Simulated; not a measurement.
# CuNi2Ge2, a composed functional +U: a self-consistent calculation at fixed positions

Program: an electronic-structure code (development build), plane waves with its own PAW datasets. The cell is a known structure type with other elements put in, then strained and with its atoms displaced. It was generated, and needn't be a real material.

## Input

Lengths are in Å, energies in eV and positions fractional. Keys for the starting density, mixing and convergence are left out.

```yaml
crystal:
  lattice:
    - [0.031936, 3.784612, -0.005396]
    - [3.988675, 0.031936, 0.001953]
    - [2.008061, 1.914474, -4.530499]
  atoms:
    - { symbol: Cu, position: [0.974809, 0.997161, 0.987828] }
    - { symbol: Ni, position: [0.695442, 0.237395, 0.526898] }
    - { symbol: Ni, position: [0.260533, 0.766974, 0.489073] }
    - { symbol: Ge, position: [0.396105, 0.399949, 0.245154] }
    - { symbol: Ge, position: [0.624612, 0.623343, 0.750333] }
kpoints:
  mp_grid: { grid: [5, 5, 4], shift: [0.5, 0.5, 0.0] }
magnetization:
  spin_polarized: false
scf:
  occupations: { method: fermi_dirac }
  lower_state_search: "off"
hamiltonian:
  pseudopotentials: { kind: paw }
  xc: { exchange: { b88: 0.63, slater: 0.37 }, correlation: pbe }
  hubbard:
    projectors: all-electron-ortho-atomic
    sites:
      - { species: Cu, l: d, u_eff: 1.74 }
      - { species: Ni, l: d, u_eff: 2.42 }
basis:
  ecutwfc: 420
```

## Result

- Free energy: -26725.9579 eV per cell, -5345.1916 eV per atom (its zero depends on the PAW datasets)
- Energy extrapolated to zero smearing: -26725.9275 eV per cell
- Valence electrons: 83
- k-points at the start of the run: 51
- Spin: not polarised

Electrons near each atom are the smooth valence density's integral over a sphere (radii in Å: Cu 1.40, Ni 1.38, Ge 1.40). The spheres may overlap, only waves up to 11 Å⁻¹ are summed, and the values aren't ionic charges.

| Atom | Electrons |
|---|---|
| Cu 1 | 18.22 |
| Ni 2 | 18.24 |
| Ni 3 | 18.15 |
| Ge 4 | 13.60 |
| Ge 5 | 13.61 |

Eigenvalues of the Hubbard occupation matrices (for one spin):

- Cu 1 3d: 0.97 0.98 0.98 0.99 0.99
- Ni 2 3d: 0.88 0.89 0.90 0.91 0.94
- Ni 3 3d: 0.88 0.89 0.89 0.90 0.94

Long-wave Fourier components of the smooth valence density, as its integral over the cell times exp(-iG·r), in electrons:

| h k l | d, Å | Re | Im |
|---|---|---|---|
| 0 0 1 | 4.529 | -14.3 | 2.87 |
| 0 1 0 | 3.651 | 2.19 | 1.44 |
| 0 1 1 | 3.649 | 2.38 | 2.26 |
| 1 0 1 | 3.495 | 3.57 | 4.54 |
| 1 0 0 | 3.488 | -6.33 | 2.65 |
| 1 1 1 | 2.768 | 5.95 | -0.69 |
| 1 -1 0 | 2.723 | 6.47 | -1.83 |
| 0 1 -1 | 2.408 | 18.5 | -1.87 |
| 0 1 2 | 2.406 | 21.7 | 2.04 |
| 1 0 2 | 2.363 | 25.0 | 3.50 |
| 1 1 2 | 2.363 | 33.9 | 4.98 |
| 1 1 0 | 2.360 | 37.6 | 4.76 |
| 1 0 -1 | 2.357 | 30.8 | 1.60 |
| 1 -1 1 | 2.336 | 36.4 | 5.18 |

This state isn't known to be the ground state.
